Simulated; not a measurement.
# Sc2Rb2Te8, r2SCAN: a self-consistent calculation at fixed positions

Program: an electronic-structure code (development build), plane waves with its own PAW datasets. The cell is a slab in vacuum. It was generated, and needn't be a real material.

## Input

Lengths are in Å, energies in eV and positions fractional. Keys for the starting density, mixing and convergence are left out.

```yaml
crystal:
  lattice:
    - [8.808015, 0.0, 0.0]
    - [-0.032723, -6.751434, 0.0]
    - [0.0, 0.0, 22.39331867]
  atoms:
    - { symbol: Sc, position: [0.505324, 0.260098, 0.57070045] }
    - { symbol: Sc, position: [0.492961, 0.751023, 0.42267418] }
    - { symbol: Rb, position: [0.996827, 0.249867, 0.57529125] }
    - { symbol: Rb, position: [0.999033, 0.749188, 0.42259247] }
    - { symbol: Te, position: [0.295745, 0.123877, 0.3799902] }
    - { symbol: Te, position: [0.30531, 0.61021, 0.61460105] }
    - { symbol: Te, position: [0.287309, 0.389233, 0.46730442] }
    - { symbol: Te, position: [0.291632, 0.899059, 0.5322507] }
    - { symbol: Te, position: [0.706958, 0.396776, 0.3795775] }
    - { symbol: Te, position: [0.704533, 0.889399, 0.6204225] }
    - { symbol: Te, position: [0.716545, 0.11434, 0.46272518] }
    - { symbol: Te, position: [0.7058, 0.610492, 0.52739165] }
kpoints:
  mp_grid: { grid: [2, 3, 1], shift: [0.5, 0.5, 0.0] }
magnetization:
  spin_polarized: false
scf:
  occupations: { method: fermi_dirac, width: 0.0411 }
  lower_state_search: "off"
hamiltonian:
  pseudopotentials: { kind: paw }
  xc: r2scan
efield:
  axis: 3
  dipole_correction: true
basis:
  ecutwfc: 500
```

## Result

- Free energy: -66803.3052 eV per cell, -5566.9421 eV per atom (its zero depends on the PAW datasets)
- Energy extrapolated to zero smearing: -66803.3052 eV per cell
- Valence electrons: 168
- k-points at the start of the run: 3
- Spin: not polarised

Electrons near each atom are the smooth valence density's integral over a sphere (radii in Å: Sc 1.40, Rb 1.40, Te 1.40). The spheres may overlap, only waves up to 11 Å⁻¹ are summed, and the values aren't ionic charges.

| Atom | Electrons |
|---|---|
| Sc 1 | 9.19 |
| Sc 2 | 9.17 |
| Rb 3 | 7.46 |
| Rb 4 | 7.47 |
| Te 5 | 14.12 |
| Te 6 | 14.11 |
| Te 7 | 14.13 |
| Te 8 | 14.11 |
| Te 9 | 14.12 |
| Te 10 | 14.06 |
| Te 11 | 14.11 |
| Te 12 | 14.08 |

Long-wave Fourier components of the smooth valence density, as its integral over the cell times exp(-iG·r), in electrons:

| h k l | d, Å | Re | Im |
|---|---|---|---|
| 0 0 1 | 22.393 | -143 | -1.90 |
| 0 0 2 | 11.197 | 82.8 | 2.56 |
| 1 0 0 | 8.808 | -36.0 | 0.49 |
| 1 0 1 | 8.197 | 30.4 | -0.39 |
| 1 0 -1 | 8.197 | 30.5 | 0.39 |
| 0 0 3 | 7.464 | -16.9 | -1.68 |
| 1 0 2 | 6.923 | -17.4 | -0.21 |
| 1 0 -2 | 6.923 | -16.3 | -1.73 |
| 0 1 0 | 6.751 | -1.45 | -1.33 |
| 0 1 1 | 6.464 | -15.9 | 2.12 |
| 0 1 -1 | 6.464 | 18.8 | 0.04 |
| 0 1 2 | 5.782 | 22.1 | -1.64 |
| 0 1 -2 | 5.782 | -24.7 | 0.56 |
| 1 0 3 | 5.695 | 4.23 | 0.35 |

This state isn't known to be the ground state.
